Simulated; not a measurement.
# Ag20Ba4, r2SCAN: a self-consistent calculation at fixed positions

Program: an electronic-structure code (development build), plane waves with its own PAW datasets. The cell is a crystal's, with a point defect. It was generated, and needn't be a real material.

## Input

Lengths are in Å, energies in eV and positions fractional. Keys for the starting density, mixing and convergence are left out.

```yaml
crystal:
  lattice:
    - [8.460733, 4.883507, -0.003621]
    - [-2.821691, 4.886014, -0.000449]
    - [-0.002575, -0.00233, 9.167347]
  atoms:
    - { symbol: Ag, position: [0.264004, 0.745278, 0.249201] }
    - { symbol: Ag, position: [0.247211, 0.745736, 0.757379] }
    - { symbol: Ag, position: [0.744671, 0.260051, 0.24189] }
    - { symbol: Ag, position: [0.747027, 0.227344, 0.758501] }
    - { symbol: Ag, position: [0.260299, 0.269206, 0.25324] }
    - { symbol: Ag, position: [0.242773, 0.276314, 0.743002] }
    - { symbol: Ag, position: [0.748873, 0.740045, 0.2437] }
    - { symbol: Ag, position: [0.752565, 0.737886, 0.747692] }
    - { symbol: Ag, position: [0.979569, 0.494328, 0.251531] }
    - { symbol: Ag, position: [0.005675, 0.482465, 0.756453] }
    - { symbol: Ag, position: [0.503481, 0.005806, 0.241645] }
    - { symbol: Ag, position: [0.492429, 0.008576, 0.734773] }
    - { symbol: Ag, position: [0.004449, 0.013415, 0.998557] }
    - { symbol: Ba, position: [0.000198, 0.01904, 0.507831] }
    - { symbol: Ba, position: [0.510599, 0.486523, 0.000926] }
    - { symbol: Ba, position: [0.491957, 0.493492, 0.495257] }
    - { symbol: Ag, position: [0.166479, 0.496508, 0.011273] }
    - { symbol: Ag, position: [0.16286, 0.493511, 0.491247] }
    - { symbol: Ag, position: [0.668332, 0.034514, 0.006067] }
    - { symbol: Ag, position: [0.67407, 0.986133, 0.489785] }
    - { symbol: Ba, position: [0.335505, 0.990167, 0.997115] }
    - { symbol: Ag, position: [0.326978, 0.99742, 0.491472] }
    - { symbol: Ag, position: [0.832924, 0.523201, 0.992186] }
    - { symbol: Ag, position: [0.829453, 0.498313, 0.494532] }
kpoints:
  mp_grid: { grid: [2, 3, 2], shift: [0.0, 0.5, 0.0] }
magnetization:
  spin_polarized: false
scf:
  occupations: { method: fermi_dirac }
  lower_state_search: "off"
hamiltonian:
  pseudopotentials: { kind: paw }
  xc: r2scan
basis:
  ecutwfc: 500
```

## Result

- Free energy: -175935.4348 eV per cell, -7330.6431 eV per atom (its zero depends on the PAW datasets)
- Energy extrapolated to zero smearing: -175935.2695 eV per cell
- Valence electrons: 420
- k-points at the start of the run: 8
- Spin: not polarised

Electrons near each atom are the smooth valence density's integral over a sphere (radii in Å: Ag 1.40, Ba 1.40). The spheres may overlap, only waves up to 11 Å⁻¹ are summed, and the values aren't ionic charges.

| Atom | Electrons |
|---|---|
| Ag 1 | 18.24 |
| Ag 2 | 18.21 |
| Ag 3 | 18.24 |
| Ag 4 | 18.15 |
| Ag 5 | 18.25 |
| Ag 6 | 18.24 |
| Ag 7 | 18.21 |
| Ag 8 | 18.13 |
| Ag 9 | 18.17 |
| Ag 10 | 18.15 |
| Ag 11 | 18.27 |
| Ag 12 | 18.18 |
| Ag 13 | 17.85 |
| Ba 14 | 7.39 |
| Ba 15 | 7.45 |
| Ba 16 | 7.39 |
| Ag 17 | 18.17 |
| Ag 18 | 18.21 |
| Ag 19 | 18.23 |
| Ag 20 | 18.17 |
| Ba 21 | 7.70 |
| Ag 22 | 18.18 |
| Ag 23 | 18.16 |
| Ag 24 | 18.17 |

Long-wave Fourier components of the smooth valence density, as the integral over the cell of the density times exp(-iG·r), in electrons:

| h k l | d, Å | Re | Im |
|---|---|---|---|
| 1 0 0 | 9.769 | 12.9 | 9.71 |
| 0 0 1 | 9.167 | 1.98 | -4.48 |
| 1 0 -1 | 6.687 | 11.5 | 5.31 |
| 1 0 1 | 6.682 | 17.2 | 16.6 |
| 0 1 0 | 5.642 | -6.94 | -6.90 |
| 1 -1 0 | 4.886 | -87.0 | 10.7 |
| 1 1 0 | 4.885 | -87.6 | 9.28 |
| 2 0 0 | 4.885 | -91.9 | -4.74 |
| 0 1 -1 | 4.805 | -2.04 | -4.78 |
| 0 1 1 | 4.805 | 0.10 | 0.32 |
| 0 0 2 | 4.584 | -39.1 | 0.68 |
| 1 -1 -1 | 4.312 | 11.9 | 2.56 |
| 1 1 -1 | 4.312 | 21.0 | 9.28 |
| 2 0 -1 | 4.312 | 9.03 | -12.5 |

This state isn't known to be the ground state.
